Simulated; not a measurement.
# OF2, r2SCAN: a self-consistent calculation at fixed positions

Program: an electronic-structure code (development build), plane waves with its own PAW datasets. The system is an isolated atom, molecule or cluster in a periodic box.

## Input

Lengths are in Å, energies in eV and positions fractional. Keys for the starting density, mixing and convergence are left out.

```yaml
crystal:
  lattice:
    - [8.521487, 0.0, 0.0]
    - [0.0, 7.973728, 0.0]
    - [0.0, 0.0, 8.118684]
  atoms:
    - { symbol: O, position: [0.49337039, 0.446807025, 0.5569585] }
    - { symbol: F, position: [0.418086389, 0.449569807, 0.438829425] }
    - { symbol: F, position: [0.581913611, 0.553192975, 0.561170575] }
kpoints:
  mp_grid: { grid: [1, 1, 1], shift: [0.0, 0.0, 0.0] }
magnetization:
  spin_polarized: false
scf:
  occupations: { method: fermi_dirac, width: 0.0231 }
  lower_state_search: "off"
hamiltonian:
  pseudopotentials: { kind: paw }
  xc: r2scan
basis:
  ecutwfc: 500
```

## Result

- Free energy: -2175.4987 eV per cell, -725.1662 eV per atom (its zero depends on the PAW datasets)
- Energy extrapolated to zero smearing: -2175.4987 eV per cell
- Valence electrons: 20
- k-points at the start of the run: 1
- Spin: not polarised

Electrons near each atom are the smooth valence density's integral over a sphere (radii in Å: O 0.95, F 0.96). The spheres may overlap, only waves up to 11 Å⁻¹ are summed, and the values aren't ionic charges.

| Atom | Electrons |
|---|---|
| O 1 | 7.31 |
| F 2 | 7.34 |
| F 3 | 7.41 |

Long-wave Fourier components of the smooth valence density, as its integral over the cell times exp(-iG·r), in electrons:

| h k l | d, Å | Re | Im |
|---|---|---|---|
| 1 0 0 | 8.521 | -17.5 | -0.25 |
| 0 0 1 | 8.119 | -17.8 | 2.01 |
| 0 1 0 | 7.974 | -18.1 | -1.78 |
| 1 0 1 | 5.878 | 13.2 | -1.72 |
| 1 0 -1 | 5.878 | 17.8 | 2.13 |
| 1 1 0 | 5.822 | 13.6 | 1.96 |
| 1 -1 0 | 5.822 | 17.9 | -1.47 |
| 0 1 1 | 5.689 | 15.2 | -0.21 |
| 0 1 -1 | 5.689 | 17.0 | 3.36 |
| 1 1 1 | 4.731 | -9.35 | -0.07 |
| 1 1 -1 | 4.731 | -14.9 | -3.39 |
| 1 -1 1 | 4.731 | -14.5 | 3.06 |
| 1 -1 -1 | 4.731 | -17.3 | -0.44 |
| 2 0 0 | 4.261 | 11.2 | 0.43 |

This state isn't known to be the ground state.
